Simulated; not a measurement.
# O3VCu, PBE: a self-consistent calculation at fixed positions

Program: an electronic-structure code (development build), plane waves with its own PAW datasets. The cell is strained, with displaced atoms. It was generated, and needn't be a real material.

## Input

Lengths are in Å, energies in eV and positions fractional. Keys for the starting density, mixing and convergence are left out.

```yaml
crystal:
  lattice:
    - [4.95394, -0.168582, -0.002483]
    - [2.204261, 4.839017, 0.16948]
    - [-2.442097, 1.389474, 4.177488]
  atoms:
    - { symbol: O, position: [0.316641, 0.226664, 0.986624] }
    - { symbol: V, position: [0.213949, 0.952286, 0.861334] }
    - { symbol: O, position: [0.036918, 0.774164, 0.570247] }
    - { symbol: O, position: [0.227653, 0.777441, 0.170045] }
    - { symbol: Cu, position: [0.185484, 0.452742, 0.298305] }
kpoints:
  mp_grid: { grid: [5, 4, 4], shift: [0.5, 0.0, 0.0] }
magnetization:
  spin_polarized: false
scf:
  occupations: { method: fermi_dirac }
  lower_state_search: "off"
hamiltonian:
  pseudopotentials: { kind: paw }
  xc: pbe
basis:
  ecutwfc: 420
```

## Result

- Free energy: -11236.0737 eV per cell, -2247.2147 eV per atom (its zero depends on the PAW datasets)
- Energy extrapolated to zero smearing: -11236.0427 eV per cell
- Valence electrons: 50
- k-points at the start of the run: 42
- Spin: not polarised

Electrons near each atom are the smooth valence density's integral over a sphere (radii in Å: O 0.95, V 1.40, Cu 1.40). The spheres may overlap, only waves up to 11 Å⁻¹ are summed, and the values aren't ionic charges.

| Atom | Electrons |
|---|---|
| O 1 | 5.54 |
| V 2 | 13.31 |
| O 3 | 5.49 |
| O 4 | 5.64 |
| Cu 5 | 18.16 |

Long-wave Fourier components of the smooth valence density, as the integral over the cell of the density times exp(-iG·r), in electrons:

| h k l | d, Å | Re | Im |
|---|---|---|---|
| 0 1 0 | 4.637 | -3.60 | 3.52 |
| 1 0 -1 | 4.225 | 3.64 | -4.99 |
| 0 0 1 | 4.128 | 4.44 | -9.91 |
| 1 1 0 | 4.036 | -3.40 | 10.1 |
| 1 0 0 | 3.766 | 11.9 | -34.4 |
| 0 1 1 | 3.764 | 6.78 | 16.6 |
| 1 1 -1 | 3.503 | -13.0 | -20.3 |
| 1 -1 -1 | 2.845 | -18.4 | -13.2 |
| 0 1 -1 | 2.675 | 12.4 | -20.9 |
| 1 2 0 | 2.623 | 14.8 | -2.28 |
| 1 1 1 | 2.511 | 14.4 | -1.36 |
| 1 0 -2 | 2.509 | -14.5 | 8.28 |
| 2 1 -1 | 2.467 | -14.7 | 0.43 |
| 1 -1 0 | 2.406 | -2.61 | -1.01 |

This state isn't known to be the ground state.
